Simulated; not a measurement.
# NbNaO3, B3LYP: a self-consistent calculation at fixed positions

Program: an electronic-structure code (development build), plane waves with its own PAW datasets. The cell is strained, with displaced atoms. It was generated, and needn't be a real material.

## Input

Lengths are in Å, energies in eV and positions fractional. Keys for the starting density, mixing and convergence are left out.

```yaml
crystal:
  lattice:
    - [3.799748, -0.001814, 0.014558]
    - [-0.001814, 3.809713, -0.014455]
    - [0.014558, -0.014455, 3.817593]
  atoms:
    - { symbol: Nb, position: [0.485477, 0.499329, 0.529047] }
    - { symbol: Na, position: [0.035111, 0.999513, 0.023162] }
    - { symbol: O, position: [0.497635, 0.494343, 0.010724] }
    - { symbol: O, position: [0.982086, 0.565107, 0.506214] }
    - { symbol: O, position: [0.505079, 0.0043, 0.482283] }
kpoints:
  mp_grid: { grid: [2, 2, 2], shift: [0, 0, 0] }
magnetization:
  spin_polarized: false
scf:
  occupations: { method: fermi_dirac }
hamiltonian:
  pseudopotentials: { kind: paw }
  xc: b3lyp
basis:
  ecutwfc: 420
```

## Result

The hybrid ran on the mesh above. Its free energy and density were then corrected to a 5×5×5 mesh, by adding the change that a BLYP run showed between the two meshes.

- Free energy: -7766.7509 eV per cell, -1553.3502 eV per atom (its zero depends on the PAW datasets)
- Valence electrons: 40
- k-points at the start of the run: 8
- Spin: not polarised

Electrons near each atom are the smooth valence density's integral over a sphere (radii in Å: Nb 1.40, Na 1.40, O 0.95). The spheres may overlap, only waves up to 11 Å⁻¹ are summed, and the values aren't ionic charges.

| Atom | Electrons |
|---|---|
| Nb 1 | 12.64 |
| Na 2 | 8.30 |
| O 3 | 5.92 |
| O 4 | 5.90 |
| O 5 | 5.90 |

Long-wave Fourier components of the smooth valence density, as the integral over the cell of the density times exp(-iG·r), in electrons:

| h k l | d, Å | Re | Im |
|---|---|---|---|
| 0 0 1 | 3.817 | -5.98 | -0.28 |
| 0 1 0 | 3.810 | -5.62 | 1.72 |
| 1 0 0 | 3.800 | -6.20 | -1.67 |
| 0 1 -1 | 2.707 | 7.56 | 0.70 |
| 1 0 1 | 2.703 | 7.51 | -2.60 |
| 1 -1 0 | 2.692 | 8.30 | -3.11 |
| 1 1 0 | 2.689 | 7.93 | 0.91 |
| 0 1 1 | 2.686 | 7.35 | -4.00 |
| 1 0 -1 | 2.683 | 7.69 | -0.47 |
| 1 -1 1 | 2.211 | 11.0 | 0.07 |
| 1 1 1 | 2.199 | 11.2 | -2.65 |
| 1 1 -1 | 2.198 | 11.7 | -2.69 |
| 1 -1 -1 | 2.189 | 11.3 | -0.01 |
| 0 0 2 | 1.909 | 16.7 | -2.65 |

This state isn't known to be the ground state.
